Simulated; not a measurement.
# Ir10Th2, a composed functional: a self-consistent calculation at fixed positions

Program: an electronic-structure code (development build), plane waves with its own PAW datasets. The cell is strained, with displaced atoms. It was generated, and needn't be a real material.

## Input

Lengths are in Å, energies in eV and positions fractional. Keys for the starting density, mixing and convergence are left out.

```yaml
crystal:
  lattice:
    - [5.415346, 0.145379, 0.073683]
    - [-2.581771, 4.677493, 0.004789]
    - [0.117959, 0.076956, 8.745201]
  atoms:
    - { symbol: Ir, position: [0.460136, 0.000464, 0.256038] }
    - { symbol: Ir, position: [0.44583, 0.948411, 0.72645] }
    - { symbol: Ir, position: [0.528179, 0.46604, 0.291034] }
    - { symbol: Ir, position: [0.429477, 0.378189, 0.741577] }
    - { symbol: Ir, position: [0.999484, 0.510613, 0.28691] }
    - { symbol: Ir, position: [0.995879, 0.521932, 0.754382] }
    - { symbol: Ir, position: [0.281516, 0.582378, 0.014543] }
    - { symbol: Ir, position: [0.374605, 0.691557, 0.493418] }
    - { symbol: Ir, position: [0.694152, 0.379683, 0.983032] }
    - { symbol: Ir, position: [0.645349, 0.313978, 0.492297] }
    - { symbol: Th, position: [0.893231, 0.990115, 0.990925] }
    - { symbol: Th, position: [0.941012, 0.003103, 0.504674] }
kpoints:
  mp_grid: { grid: [4, 4, 2], shift: [0.5, 0.0, 0.0] }
magnetization:
  spin_polarized: false
scf:
  occupations: { method: fermi_dirac }
  lower_state_search: "off"
hamiltonian:
  pseudopotentials: { kind: paw }
  xc: { exchange: r2scan, correlation: pbe }
basis:
  ecutwfc: 500
```

## Result

- Free energy: -145950.9503 eV per cell, -12162.5792 eV per atom (its zero depends on the PAW datasets)
- Energy extrapolated to zero smearing: -145950.7679 eV per cell
- Valence electrons: 194
- k-points at the start of the run: 16
- Spin: not polarised

Electrons near each atom are the smooth valence density's integral over a sphere (radii in Å: Ir 1.40, Th 1.40). The spheres may overlap, only waves up to 11 Å⁻¹ are summed, and the values aren't ionic charges.

| Atom | Electrons |
|---|---|
| Ir 1 | 16.18 |
| Ir 2 | 16.35 |
| Ir 3 | 16.69 |
| Ir 4 | 16.23 |
| Ir 5 | 16.22 |
| Ir 6 | 16.14 |
| Ir 7 | 15.96 |
| Ir 8 | 16.45 |
| Ir 9 | 16.18 |
| Ir 10 | 16.79 |
| Th 11 | 8.55 |
| Th 12 | 8.59 |

Long-wave Fourier components of the smooth valence density, as its integral over the cell times exp(-iG·r), in electrons:

| h k l | d, Å | Re | Im |
|---|---|---|---|
| 0 0 1 | 8.742 | -11.2 | 0.47 |
| 1 0 0 | 4.809 | -37.2 | -3.09 |
| 0 1 0 | 4.745 | -40.9 | -7.36 |
| 1 -1 0 | 4.595 | -37.1 | -8.16 |
| 0 0 2 | 4.371 | -9.29 | 11.9 |
| 1 0 1 | 4.272 | 18.4 | 2.89 |
| 0 1 1 | 4.199 | -4.19 | 1.16 |
| 1 0 -1 | 4.158 | 6.58 | -1.94 |
| 0 1 -1 | 4.141 | -9.46 | -4.49 |
| 1 -1 1 | 4.092 | 2.59 | 3.84 |
| 1 -1 -1 | 4.043 | 3.39 | 1.66 |
| 1 0 2 | 3.287 | -0.47 | 15.6 |
| 0 1 2 | 3.241 | 3.96 | -9.93 |
| 1 -1 2 | 3.190 | 18.2 | 16.8 |

This state isn't known to be the ground state.
